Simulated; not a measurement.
# F, r2SCAN: a self-consistent calculation at fixed positions

Program: an electronic-structure code (development build), plane waves with its own PAW datasets. The system is an isolated atom, molecule or cluster in a periodic box.

## Input

Lengths are in Å, energies in eV and positions fractional. Keys for the starting density, mixing and convergence are left out.

```yaml
crystal:
  lattice:
    - [10.297565, 0.0, 0.0]
    - [0.0, 9.072463, 0.0]
    - [0.0, 0.0, 9.805344]
  atoms:
    - { symbol: F, position: [0.657387, 0.784902, 0.083864] }
kpoints:
  mp_grid: { grid: [1, 1, 1], shift: [0.0, 0.0, 0.0] }
magnetization:
  spin_polarized: false
scf:
  occupations: { method: cold, width: 0.1126 }
  lower_state_search: "off"
hamiltonian:
  pseudopotentials: { kind: paw }
  xc: r2scan
basis:
  ecutwfc: 500
```

## Result

- Free energy: -804.6445 eV per cell, -804.6445 eV per atom (its zero depends on the PAW datasets)
- Energy extrapolated to zero smearing: -804.6349 eV per cell
- Valence electrons: 7
- k-points at the start of the run: 1
- Spin: not polarised

Electrons near each atom are the smooth valence density's integral over a sphere (radii in Å: F 0.96). The spheres may overlap, only waves up to 11 Å⁻¹ are summed, and the values aren't ionic charges.

| Atom | Electrons |
|---|---|
| F 1 | 6.26 |

Long-wave Fourier components of the smooth valence density, as its integral over the cell times exp(-iG·r), in electrons:

| h k l | d, Å | Re | Im |
|---|---|---|---|
| 1 0 0 | 10.298 | -3.75 | 5.70 |
| 0 0 1 | 9.805 | 5.88 | -3.42 |
| 0 1 0 | 9.072 | 1.47 | 6.61 |
| 1 0 1 | 7.101 | -0.36 | 6.62 |
| 1 0 -1 | 7.101 | -5.94 | 2.96 |
| 1 1 0 | 6.807 | -6.17 | -2.34 |
| 1 -1 0 | 6.807 | 4.59 | 4.74 |
| 0 1 1 | 6.659 | 4.47 | 4.84 |
| 0 1 -1 | 6.659 | -1.99 | 6.28 |
| 1 1 1 | 5.592 | -6.33 | 1.05 |
| 1 1 -1 | 5.592 | -4.04 | -4.99 |
| 1 -1 1 | 5.592 | 6.18 | 1.74 |
| 1 -1 -1 | 5.592 | 1.54 | 6.23 |
| 2 0 0 | 5.149 | -2.50 | -5.81 |

This state isn't known to be the ground state.
